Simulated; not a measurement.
# Pt4Sn4, PBE: a self-consistent calculation at fixed positions

Program: an electronic-structure code (development build), plane waves with its own PAW datasets. The cell is strained, with displaced atoms. It was generated, and needn't be a real material.

## Input

Lengths are in Å, energies in eV and positions fractional. Keys for the starting density, mixing and convergence are left out.

```yaml
crystal:
  lattice:
    - [6.321355, 3.644559, 0.02917]
    - [-2.072279, 3.584215, 0.048803]
    - [-0.012986, 0.067054, 5.515524]
  atoms:
    - { symbol: Pt, position: [0.981708, 0.022703, 0.9951] }
    - { symbol: Pt, position: [0.481981, 0.483448, 0.976195] }
    - { symbol: Pt, position: [0.001915, 0.006373, 0.493308] }
    - { symbol: Pt, position: [0.501064, 0.494086, 0.496774] }
    - { symbol: Sn, position: [0.182084, 0.496265, 0.254116] }
    - { symbol: Sn, position: [0.672382, 0.993274, 0.250913] }
    - { symbol: Sn, position: [0.341048, 0.002362, 0.772999] }
    - { symbol: Sn, position: [0.825931, 0.493485, 0.732617] }
kpoints:
  mp_grid: { grid: [3, 4, 3], shift: [0.0, 0.0, 0.5] }
magnetization:
  spin_polarized: false
scf:
  occupations: { method: fermi_dirac }
  lower_state_search: "off"
hamiltonian:
  pseudopotentials: { kind: paw }
  xc: pbe
basis:
  ecutwfc: 420
```

## Result

- Free energy: -74192.8927 eV per cell, -9274.1116 eV per atom (its zero depends on the PAW datasets)
- Energy extrapolated to zero smearing: -74192.8237 eV per cell
- Valence electrons: 128
- k-points at the start of the run: 19
- Spin: not polarised

Electrons near each atom are the smooth valence density's integral over a sphere (radii in Å: Pt 1.40, Sn 1.40). The spheres may overlap, only waves up to 11 Å⁻¹ are summed, and the values aren't ionic charges.

| Atom | Electrons |
|---|---|
| Pt 1 | 17.05 |
| Pt 2 | 17.20 |
| Pt 3 | 17.07 |
| Pt 4 | 17.13 |
| Sn 5 | 12.29 |
| Sn 6 | 12.28 |
| Sn 7 | 12.36 |
| Sn 8 | 12.30 |

Long-wave Fourier components of the smooth valence density, as its integral over the cell times exp(-iG·r), in electrons:

| h k l | d, Å | Re | Im |
|---|---|---|---|
| 1 0 0 | 7.297 | -1.70 | 0.20 |
| 0 0 1 | 5.514 | -0.13 | 1.62 |
| 1 0 1 | 4.416 | -1.89 | -4.20 |
| 1 0 -1 | 4.382 | -0.65 | 0.24 |
| 0 1 0 | 4.139 | -0.07 | -4.81 |
| 2 0 0 | 3.648 | 29.2 | 6.67 |
| 1 -1 0 | 3.602 | 32.6 | 4.13 |
| 1 1 0 | 3.598 | 32.0 | 2.33 |
| 0 1 1 | 3.348 | 3.37 | -3.70 |
| 0 1 -1 | 3.274 | 1.61 | -0.28 |
| 2 0 1 | 3.054 | -28.0 | 9.15 |
| 1 1 1 | 3.048 | 27.8 | 2.94 |
| 1 -1 -1 | 3.039 | -29.3 | 2.93 |
| 2 0 -1 | 3.031 | 26.9 | 2.81 |

This state isn't known to be the ground state.
